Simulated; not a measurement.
# Cu2C4Rb2, LDA with spin-orbit coupling: a self-consistent calculation at fixed positions

Program: an electronic-structure code (development build), plane waves with its own PAW datasets. The cell is strained, with displaced atoms. It was generated, and needn't be a real material.

## Input

Lengths are in Å, energies in eV and positions fractional. Keys for the starting density, mixing and convergence are left out.

```yaml
crystal:
  lattice:
    - [5.0192, -0.016322, 0.058479]
    - [-0.016322, 4.917028, 0.05468]
    - [0.098349, 0.091961, 8.155386]
  atoms:
    - { symbol: Cu, position: [0.50934, 0.501314, 0.00926], spin: 1, spin_axis: [0.01206, 0.01127, 0.99986] }
    - { symbol: Cu, position: [0.498826, 0.485252, 0.498341], spin: 1, spin_axis: [0.01206, 0.01127, 0.99986] }
    - { symbol: C, position: [0.128465, 0.47927, 0.506136] }
    - { symbol: C, position: [0.494897, 0.124686, 0.99621] }
    - { symbol: C, position: [0.88919, 0.49377, 0.500508] }
    - { symbol: C, position: [0.518179, 0.877888, 0.000248] }
    - { symbol: Rb, position: [0.004951, 0.004257, 0.263641] }
    - { symbol: Rb, position: [0.995895, 0.990827, 0.74991] }
kpoints:
  mp_grid: { grid: [4, 4, 3], shift: [0.0, 0.0, 0.5] }
magnetization:
  noncollinear: true
  spin_orbit: true
scf:
  occupations: { method: fermi_dirac }
hamiltonian:
  pseudopotentials: { kind: paw_fr }
  xc: lda
basis:
  ecutwfc: 420
```

## Result

- Free energy: -20422.7668 eV per cell, -2552.8459 eV per atom (its zero depends on the PAW datasets)
- Energy extrapolated to zero smearing: -20422.7668 eV per cell
- Valence electrons: 72
- k-points at the start of the run: 48
- Spin: spinor wavefunctions, with every site's spin moment under 0.01 μB

Electrons near each atom are the smooth valence density's integral over a sphere (radii in Å: Cu 1.40, C 1.06, Rb 1.40). The spheres may overlap, only waves up to 11 Å⁻¹ are summed, and the values aren't ionic charges.

| Atom | Electrons |
|---|---|
| Cu 1 | 18.94 |
| Cu 2 | 18.78 |
| C 3 | 4.41 |
| C 4 | 4.36 |
| C 5 | 4.34 |
| C 6 | 4.37 |
| Rb 7 | 7.41 |
| Rb 8 | 7.42 |

Long-wave Fourier components of the smooth valence density, as its integral over the cell times exp(-iG·r), in electrons:

| h k l | d, Å | Re | Im |
|---|---|---|---|
| 0 0 1 | 8.152 | -0.68 | -0.97 |
| 1 0 0 | 5.018 | -23.0 | 0.84 |
| 0 1 0 | 4.916 | -23.0 | -1.85 |
| 1 0 1 | 4.319 | -11.6 | 2.79 |
| 0 1 1 | 4.252 | 9.79 | 3.22 |
| 1 0 -1 | 4.229 | -11.1 | 0.45 |
| 0 1 -1 | 4.168 | 10.5 | 1.11 |
| 0 0 2 | 4.076 | 33.3 | -0.70 |
| 1 -1 0 | 3.524 | 33.5 | -1.63 |
| 1 1 0 | 3.499 | 32.4 | 0.73 |
| 1 1 1 | 3.254 | -1.18 | -3.32 |
| 1 -1 1 | 3.235 | -0.18 | -0.97 |
| 1 -1 -1 | 3.234 | -0.27 | 1.24 |
| 1 0 2 | 3.201 | -40.1 | 2.72 |

This state isn't known to be the ground state.
